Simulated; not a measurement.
# Ta4Te8Ni4, r2SCAN: a self-consistent calculation at fixed positions

Program: an electronic-structure code (development build), plane waves with its own PAW datasets. The cell is a known structure type with other elements put in, at an estimated volume. It was generated, and needn't be a real material.

## Input

Lengths are in Å, energies in eV and positions fractional. Keys for the starting density, mixing and convergence are left out.

```yaml
crystal:
  lattice:
    - [8.17956, 0.0, 0.0]
    - [0.0, 6.285772, 0.0]
    - [-3.524734, 0.0, 6.981111]
  atoms:
    - { symbol: Ta, position: [0.4904, 0.4846, 0.1994] }
    - { symbol: Ta, position: [0.5096, 0.9846, 0.3006] }
    - { symbol: Ta, position: [0.5096, 0.5154, 0.8006] }
    - { symbol: Ta, position: [0.4904, 0.0154, 0.6994] }
    - { symbol: Te, position: [0.1804, 0.7501, 0.091] }
    - { symbol: Te, position: [0.8196, 0.2501, 0.409] }
    - { symbol: Te, position: [0.8196, 0.2499, 0.909] }
    - { symbol: Te, position: [0.1804, 0.7499, 0.591] }
    - { symbol: Te, position: [0.7276, 0.7431, 0.6378] }
    - { symbol: Te, position: [0.2724, 0.2431, 0.8622] }
    - { symbol: Te, position: [0.2724, 0.2569, 0.3622] }
    - { symbol: Te, position: [0.7276, 0.7569, 0.1378] }
    - { symbol: Ni, position: [0.3985, 0.6526, 0.4442] }
    - { symbol: Ni, position: [0.6015, 0.1526, 0.0558] }
    - { symbol: Ni, position: [0.6015, 0.3474, 0.5558] }
    - { symbol: Ni, position: [0.3985, 0.8474, 0.9442] }
kpoints:
  mp_grid: { grid: [3, 3, 3], shift: [0.0, 0.5, 0.0] }
magnetization:
  spin_polarized: false
scf:
  occupations: { method: fermi_dirac }
  lower_state_search: "off"
hamiltonian:
  pseudopotentials: { kind: paw }
  xc: r2scan
basis:
  ecutwfc: 500
```

## Result

- Free energy: -119123.3414 eV per cell, -7445.2088 eV per atom (its zero depends on the PAW datasets)
- Energy extrapolated to zero smearing: -119123.2252 eV per cell
- Valence electrons: 252
- k-points at the start of the run: 10
- Spin: not polarised

Electrons near each atom are the smooth valence density's integral over a sphere (radii in Å: Ta 1.40, Te 1.40, Ni 1.38). The spheres may overlap, only waves up to 11 Å⁻¹ are summed, and the values aren't ionic charges.

| Atom | Electrons |
|---|---|
| Ta 1 | 11.20 |
| Ta 2 | 11.20 |
| Ta 3 | 11.20 |
| Ta 4 | 11.20 |
| Te 5 | 14.22 |
| Te 6 | 14.22 |
| Te 7 | 14.22 |
| Te 8 | 14.22 |
| Te 9 | 14.25 |
| Te 10 | 14.25 |
| Te 11 | 14.25 |
| Te 12 | 14.25 |
| Ni 13 | 18.13 |
| Ni 14 | 18.13 |
| Ni 15 | 18.13 |
| Ni 16 | 18.13 |

Long-wave Fourier components of the smooth valence density, as its integral over the cell times exp(-iG·r), in electrons:

| h k l | d, Å | Re | Im |
|---|---|---|---|
| 1 0 0 | 7.302 | -84.0 | 0.00 |
| 1 1 0 | 4.764 | 26.8 | 0.00 |
| 1 -1 0 | 4.764 | -26.8 | 0.00 |
| 0 1 1 | 4.671 | 23.8 | 0.00 |
| 0 1 -1 | 4.671 | 23.8 | 0.00 |
| 1 1 -1 | 4.617 | -27.0 | 0.00 |
| 1 -1 -1 | 4.617 | -27.0 | 0.00 |
| 1 0 -2 | 3.908 | -29.9 | 0.00 |
| 2 0 0 | 3.651 | -20.8 | 0.00 |
| 0 0 2 | 3.491 | 30.7 | 0.00 |
| 1 1 1 | 3.486 | -6.00 | 0.00 |
| 1 -1 1 | 3.486 | -6.00 | 0.00 |
| 2 1 -1 | 3.420 | 13.4 | 0.00 |
| 2 -1 -1 | 3.420 | 13.4 | 0.00 |

This state isn't known to be the ground state.
